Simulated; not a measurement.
# KAg2PS4, PBE: a self-consistent calculation at fixed positions

Program: an electronic-structure code (development build), plane waves with its own PAW datasets. The cell is strained, with displaced atoms. It was generated, and needn't be a real material.

## Input

Lengths are in Å, energies in eV and positions fractional. Keys for the starting density, mixing and convergence are left out.

```yaml
crystal:
  lattice:
    - [-3.295624, 3.255941, 4.090681]
    - [3.378572, -3.263466, 4.164296]
    - [3.267709, 3.235551, -4.096804]
  atoms:
    - { symbol: K, position: [0.52093, 0.517888, 0.998512] }
    - { symbol: Ag, position: [0.74639, 0.232929, 0.518664] }
    - { symbol: Ag, position: [0.273573, 0.763906, 0.522881] }
    - { symbol: P, position: [0.996469, 0.988077, 0.000864] }
    - { symbol: S, position: [0.287645, 0.289634, 0.332007] }
    - { symbol: S, position: [0.68638, 0.029083, 0.998043] }
    - { symbol: S, position: [0.967576, 0.913533, 0.607738] }
    - { symbol: S, position: [0.005207, 0.649607, 0.956571] }
kpoints:
  mp_grid: { grid: [4, 4, 4], shift: [0.5, 0.0, 0.0] }
magnetization:
  spin_polarized: false
scf:
  occupations: { method: gaussian, width: 0.1468 }
  lower_state_search: "off"
hamiltonian:
  pseudopotentials: { kind: paw }
  xc: pbe
basis:
  ecutwfc: 420
```

## Result

- Free energy: -21085.7278 eV per cell, -2635.7160 eV per atom (its zero depends on the PAW datasets)
- Energy extrapolated to zero smearing: -21085.7278 eV per cell
- Valence electrons: 76
- k-points at the start of the run: 32
- Spin: not polarised

Electrons near each atom are the smooth valence density's integral over a sphere (radii in Å: K 1.40, Ag 1.40, P 1.39, S 1.32). The spheres may overlap, only waves up to 11 Å⁻¹ are summed, and the values aren't ionic charges.

| Atom | Electrons |
|---|---|
| K 1 | 7.85 |
| Ag 2 | 18.01 |
| Ag 3 | 18.07 |
| P 4 | 5.88 |
| S 5 | 5.65 |
| S 6 | 5.62 |
| S 7 | 5.45 |
| S 8 | 5.55 |

Long-wave Fourier components of the smooth valence density, as the integral over the cell of the density times exp(-iG·r), in electrons:

| h k l | d, Å | Re | Im |
|---|---|---|---|
| 0 1 0 | 5.228 | 4.15 | 1.91 |
| 1 0 -1 | 5.126 | 2.80 | 1.81 |
| 0 1 -1 | 5.107 | -0.68 | 1.04 |
| 1 0 0 | 5.098 | -0.17 | 1.73 |
| 1 -1 0 | 4.663 | -18.3 | 0.81 |
| 0 0 1 | 4.624 | -18.5 | 4.32 |
| 1 1 -1 | 4.127 | -23.2 | -3.85 |
| 1 -1 -1 | 3.322 | 25.9 | 3.75 |
| 1 -1 1 | 3.246 | 27.6 | -5.92 |
| 0 2 -1 | 3.114 | 33.6 | -6.05 |
| 1 1 0 | 3.099 | 29.5 | 5.68 |
| 2 0 -1 | 3.067 | 31.4 | -9.14 |
| 1 1 -2 | 3.059 | 31.7 | 13.3 |
| 1 -2 0 | 2.810 | -7.27 | 4.16 |

This state isn't known to be the ground state.
